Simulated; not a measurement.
# F8Zn2Sr2, r2SCAN: a self-consistent calculation at fixed positions

Program: an electronic-structure code (development build), plane waves with its own PAW datasets. The cell matches entry 1529059 of the Crystallography Open Database, at 0.971 times its volume per atom.

## Input

Lengths are in Å, energies in eV and positions fractional. Keys for the starting density, mixing and convergence are left out.

```yaml
crystal:
  lattice:
    - [0.0, 5.394111, 0.0]
    - [5.394111, 0.0, 0.0]
    - [2.697055, 2.697055, -5.770847]
  atoms:
    - { symbol: F, position: [0.227, 0.322, 0.836] }
    - { symbol: F, position: [0.072, 0.187, 0.336] }
    - { symbol: F, position: [0.937, 0.842, 0.836] }
    - { symbol: F, position: [0.592, 0.477, 0.336] }
    - { symbol: F, position: [0.523, 0.928, 0.664] }
    - { symbol: F, position: [0.678, 0.063, 0.164] }
    - { symbol: F, position: [0.813, 0.408, 0.664] }
    - { symbol: F, position: [0.158, 0.773, 0.164] }
    - { symbol: Zn, position: [0.0, 0.0, 0.0] }
    - { symbol: Zn, position: [0.75, 0.25, 0.5] }
    - { symbol: Sr, position: [0.5, 0.5, 0.0] }
    - { symbol: Sr, position: [0.25, 0.75, 0.5] }
kpoints:
  mp_grid: { grid: [4, 4, 3], shift: [0.5, 0.5, 0.0] }
magnetization:
  spin_polarized: false
scf:
  occupations: { method: fermi_dirac }
  lower_state_search: "off"
hamiltonian:
  pseudopotentials: { kind: paw }
  xc: r2scan
basis:
  ecutwfc: 500
```

## Result

- Free energy: -20255.9189 eV per cell, -1687.9932 eV per atom (its zero depends on the PAW datasets)
- Energy extrapolated to zero smearing: -20255.9189 eV per cell
- Valence electrons: 100
- k-points at the start of the run: 24
- Spin: not polarised

Electrons near each atom are the smooth valence density's integral over a sphere (radii in Å: F 0.96, Zn 1.40, Sr 1.40). The spheres may overlap, only waves up to 11 Å⁻¹ are summed, and the values aren't ionic charges.

| Atom | Electrons |
|---|---|
| F 1 | 6.80 |
| F 2 | 6.80 |
| F 3 | 6.80 |
| F 4 | 6.80 |
| F 5 | 6.80 |
| F 6 | 6.80 |
| F 7 | 6.80 |
| F 8 | 6.80 |
| Zn 9 | 13.02 |
| Zn 10 | 13.02 |
| Sr 11 | 8.00 |
| Sr 12 | 8.00 |

Long-wave Fourier components of the smooth valence density, as its integral over the cell times exp(-iG·r), in electrons:

| h k l | d, Å | Re | Im |
|---|---|---|---|
| 0 1 0 | 4.887 | 7.24 | -7.24 |
| 0 1 1 | 4.887 | 7.24 | 7.24 |
| 1 0 0 | 4.887 | 7.24 | 7.24 |
| 1 0 1 | 4.887 | 7.24 | -7.24 |
| 1 1 2 | 3.182 | 28.1 | 0.00 |
| 1 -1 1 | 3.182 | 28.1 | 0.00 |
| 1 -1 -1 | 3.182 | 28.1 | 0.00 |
| 1 1 0 | 3.182 | 28.1 | 0.00 |
| 0 1 2 | 3.132 | 10.1 | -10.1 |
| 0 1 -1 | 3.132 | 10.1 | 10.1 |
| 1 0 2 | 3.132 | 10.1 | 10.1 |
| 1 0 -1 | 3.132 | 10.1 | -10.1 |
| 0 0 2 | 2.885 | 4.89 | 0.00 |
| 0 2 1 | 2.697 | -1.82 | 0.00 |

This state isn't known to be the ground state.
